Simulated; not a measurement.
# Y2Se6Ag2Ba2, PBE: a self-consistent calculation at fixed positions

Program: an electronic-structure code (development build), plane waves with its own PAW datasets. The cell is strained, with displaced atoms. It was generated, and needn't be a real material.

## Input

Lengths are in Å, energies in eV and positions fractional. Keys for the starting density, mixing and convergence are left out.

```yaml
crystal:
  lattice:
    - [4.240818, 0.030508, 0.060604]
    - [2.069923, -7.171892, 0.18678]
    - [-0.15206, 0.237249, -10.59645]
  atoms:
    - { symbol: "Y", position: [0.01546, 0.995134, 7.0e-05] }
    - { symbol: "Y", position: [0.002472, 0.999424, 0.498868] }
    - { symbol: Se, position: [0.637543, 0.729823, 0.947508] }
    - { symbol: Se, position: [0.379903, 0.274902, 0.447577] }
    - { symbol: Se, position: [0.36803, 0.272912, 0.049985] }
    - { symbol: Se, position: [0.635001, 0.720734, 0.552858] }
    - { symbol: Ag, position: [0.53067, 0.936077, 0.753076] }
    - { symbol: Ag, position: [0.46278, 0.068009, 0.249037] }
    - { symbol: Se, position: [0.085224, 0.831751, 0.251596] }
    - { symbol: Se, position: [0.905701, 0.154511, 0.753408] }
    - { symbol: Ba, position: [0.24774, 0.501945, 0.748659] }
    - { symbol: Ba, position: [0.761285, 0.500166, 0.252471] }
kpoints:
  mp_grid: { grid: [5, 3, 2], shift: [0.5, 0.5, 0.5] }
magnetization:
  spin_polarized: false
scf:
  occupations: { method: fermi_dirac }
  lower_state_search: "off"
hamiltonian:
  pseudopotentials: { kind: paw }
  xc: pbe
basis:
  ecutwfc: 420
```

## Result

- Free energy: -67610.6345 eV per cell, -5634.2195 eV per atom (its zero depends on the PAW datasets)
- Energy extrapolated to zero smearing: -67610.6345 eV per cell
- Valence electrons: 176
- k-points at the start of the run: 15
- Spin: not polarised

Electrons near each atom are the smooth valence density's integral over a sphere (radii in Å: Y 1.40, Se 1.40, Ag 1.40, Ba 1.40). The spheres may overlap, only waves up to 11 Å⁻¹ are summed, and the values aren't ionic charges.

| Atom | Electrons |
|---|---|
| Y 1 | 8.77 |
| Y 2 | 8.73 |
| Se 3 | 15.11 |
| Se 4 | 15.10 |
| Se 5 | 15.07 |
| Se 6 | 15.08 |
| Ag 7 | 18.20 |
| Ag 8 | 18.16 |
| Se 9 | 15.14 |
| Se 10 | 15.17 |
| Ba 11 | 7.33 |
| Ba 12 | 7.35 |

Long-wave Fourier components of the smooth valence density, as its integral over the cell times exp(-iG·r), in electrons:

| h k l | d, Å | Re | Im |
|---|---|---|---|
| 0 0 1 | 10.585 | 0.51 | 0.19 |
| 0 1 0 | 7.181 | 41.4 | 0.66 |
| 0 1 -1 | 6.069 | 9.18 | -1.14 |
| 0 1 1 | 5.824 | -5.91 | 1.04 |
| 0 0 2 | 5.293 | -13.2 | 1.81 |
| 0 1 -2 | 4.354 | -22.9 | -1.56 |
| 0 1 2 | 4.173 | -22.6 | 0.77 |
| 1 0 0 | 4.083 | -28.4 | 0.36 |
| 1 1 0 | 4.049 | -24.9 | 1.82 |
| 1 1 -1 | 3.834 | -21.3 | -1.17 |
| 1 0 -1 | 3.829 | 22.0 | -0.26 |
| 1 0 1 | 3.790 | -21.1 | -1.46 |
| 1 1 1 | 3.732 | 17.7 | 0.04 |
| 0 2 0 | 3.591 | -16.5 | -1.34 |

This state isn't known to be the ground state.
